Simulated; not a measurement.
# Pt5Lu, a composed functional: a self-consistent calculation at fixed positions

Program: an electronic-structure code (development build), plane waves with its own PAW datasets. The cell is a known structure type with other elements put in, at an estimated volume. It was generated, and needn't be a real material.

## Input

Lengths are in Å, energies in eV and positions fractional. Keys for the starting density, mixing and convergence are left out.

```yaml
crystal:
  lattice:
    - [5.220164, 0.0, 0.0]
    - [-2.610082, 4.5208, 0.0]
    - [0.0, 0.0, 4.247373]
  atoms:
    - { symbol: Pt, position: [0.3333, 0.6667, 0.0] }
    - { symbol: Pt, position: [0.6666, 0.3333, 0.0] }
    - { symbol: Pt, position: [0.5, 0.0, 0.5] }
    - { symbol: Pt, position: [0.5, 0.5, 0.5] }
    - { symbol: Pt, position: [0.0, 0.5, 0.5] }
    - { symbol: Lu, position: [0.0, 0.0, 0.0] }
kpoints:
  mp_grid: { grid: [4, 4, 4], shift: [0.0, 0.0, 0.0] }
magnetization:
  spin_polarized: false
scf:
  occupations: { method: gaussian, width: 0.1918 }
  lower_state_search: "off"
hamiltonian:
  pseudopotentials: { kind: paw }
  xc: { exchange: rpw86, correlation: pbe }
basis:
  ecutwfc: 420
```

## Result

- Free energy: -77810.9431 eV per cell, -12968.4905 eV per atom (its zero depends on the PAW datasets)
- Energy extrapolated to zero smearing: -77810.9020 eV per cell
- Valence electrons: 115
- k-points at the start of the run: 21
- Spin: not polarised

Electrons near each atom are the smooth valence density's integral over a sphere (radii in Å: Pt 1.40, Lu 1.40). The spheres may overlap, only waves up to 11 Å⁻¹ are summed, and the values aren't ionic charges.

| Atom | Electrons |
|---|---|
| Pt 1 | 17.34 |
| Pt 2 | 17.34 |
| Pt 3 | 17.38 |
| Pt 4 | 17.38 |
| Pt 5 | 17.38 |
| Lu 6 | 22.78 |

Long-wave Fourier components of the smooth valence density, as the integral over the cell of the density times exp(-iG·r), in electrons:

| h k l | d, Å | Re | Im |
|---|---|---|---|
| 0 1 0 | 4.521 | -7.87 | 0.00 |
| 1 0 0 | 4.521 | -7.87 | 0.00 |
| 1 -1 0 | 4.521 | -7.87 | 0.00 |
| 0 0 1 | 4.247 | 6.44 | 0.00 |
| 0 1 1 | 3.095 | 17.4 | 0.00 |
| 0 1 -1 | 3.095 | 17.4 | 0.00 |
| 1 0 1 | 3.095 | 17.4 | 0.00 |
| 1 0 -1 | 3.095 | 17.4 | 0.00 |
| 1 -1 1 | 3.095 | 17.4 | 0.00 |
| 1 -1 -1 | 3.095 | 17.4 | 0.00 |
| 1 1 0 | 2.610 | 24.8 | 0.01 |
| 1 -2 0 | 2.610 | 24.8 | 0.01 |
| 2 -1 0 | 2.610 | 24.8 | 0.01 |
| 0 2 0 | 2.260 | 29.4 | 0.00 |

This state isn't known to be the ground state.
